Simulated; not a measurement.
# Cl10Si4Cs2Br, r2SCAN: a self-consistent calculation at fixed positions

Program: an electronic-structure code (development build), plane waves with its own PAW datasets. The cell is a crystal's, with a point defect. It was generated, and needn't be a real material.

## Input

Lengths are in Å, energies in eV and positions fractional. Keys for the starting density, mixing and convergence are left out.

```yaml
crystal:
  lattice:
    - [-0.03826, 8.087158, 0.230427]
    - [7.883982, -0.03826, 0.112911]
    - [3.81981, 3.814145, -7.29687]
  atoms:
    - { symbol: Cl, position: [0.758082, 0.295719, 0.785856] }
    - { symbol: Cl, position: [0.311243, 0.461743, 0.749208] }
    - { symbol: Cl, position: [0.479112, 0.951883, 0.757536] }
    - { symbol: Cl, position: [0.952208, 0.785774, 0.789289] }
    - { symbol: Cl, position: [0.694848, 0.52385, 0.245091] }
    - { symbol: Cl, position: [0.20667, 0.707322, 0.244569] }
    - { symbol: Cl, position: [0.017998, 0.194045, 0.263307] }
    - { symbol: Cl, position: [0.510763, 0.042124, 0.259158] }
    - { symbol: Si, position: [0.8249, 0.33957, 0.008205] }
    - { symbol: Si, position: [0.322531, 0.195482, 0.978161] }
    - { symbol: Si, position: [0.159029, 0.70246, 0.013521] }
    - { symbol: Si, position: [0.67385, 0.79324, 0.990051] }
    - { symbol: Cs, position: [0.728467, 0.797958, 0.495744] }
    - { symbol: Cs, position: [0.26847, 0.250245, 0.492224] }
    - { symbol: Cl, position: [0.531993, 0.514789, 0.99646] }
    - { symbol: Cl, position: [0.991895, 0.010973, 0.01801] }
    - { symbol: Br, position: [0.764736, 0.207149, 0.603374] }
kpoints:
  mp_grid: { grid: [3, 3, 3], shift: [0.0, 0.5, 0.5] }
magnetization:
  spin_polarized: false
scf:
  occupations: { method: fermi_dirac }
  lower_state_search: "off"
hamiltonian:
  pseudopotentials: { kind: paw }
  xc: r2scan
basis:
  ecutwfc: 500
```

## Result

- Free energy: -27567.3553 eV per cell, -1621.6091 eV per atom (its zero depends on the PAW datasets)
- Energy extrapolated to zero smearing: -27567.2864 eV per cell
- Valence electrons: 111
- k-points at the start of the run: 14
- Spin: not polarised

Electrons near each atom are the smooth valence density's integral over a sphere (radii in Å: Cl 1.28, Si 1.40, Cs 1.40, Br 1.40). The spheres may overlap, only waves up to 11 Å⁻¹ are summed, and the values aren't ionic charges.

| Atom | Electrons |
|---|---|
| Cl 1 | 6.48 |
| Cl 2 | 6.21 |
| Cl 3 | 6.22 |
| Cl 4 | 6.23 |
| Cl 5 | 6.19 |
| Cl 6 | 6.21 |
| Cl 7 | 6.16 |
| Cl 8 | 6.16 |
| Si 9 | 2.56 |
| Si 10 | 2.59 |
| Si 11 | 2.66 |
| Si 12 | 2.84 |
| Cs 13 | 6.70 |
| Cs 14 | 6.69 |
| Cl 15 | 6.22 |
| Cl 16 | 6.16 |
| Br 17 | 6.42 |

Long-wave Fourier components of the smooth valence density, as its integral over the cell times exp(-iG·r), in electrons:

| h k l | d, Å | Re | Im |
|---|---|---|---|
| 0 0 1 | 7.457 | 8.13 | 2.12 |
| 1 0 0 | 7.278 | -3.61 | 8.69 |
| 0 1 0 | 7.052 | 3.05 | -5.55 |
| 1 0 1 | 6.939 | -2.42 | -3.99 |
| 0 1 1 | 6.888 | -2.06 | 6.04 |
| 1 -1 0 | 5.671 | 5.89 | 1.27 |
| 1 1 1 | 5.611 | 4.74 | -2.65 |
| 1 1 0 | 4.618 | 4.65 | 0.84 |
| 1 -1 -1 | 4.557 | 3.10 | -3.63 |
| 1 -1 1 | 4.473 | 0.38 | -7.17 |
| 1 1 2 | 4.360 | -2.57 | -6.76 |
| 1 0 -1 | 4.345 | 6.09 | 1.56 |
| 0 1 -1 | 4.260 | -4.90 | 5.47 |
| 0 1 2 | 4.152 | -1.31 | -1.17 |

This state isn't known to be the ground state.
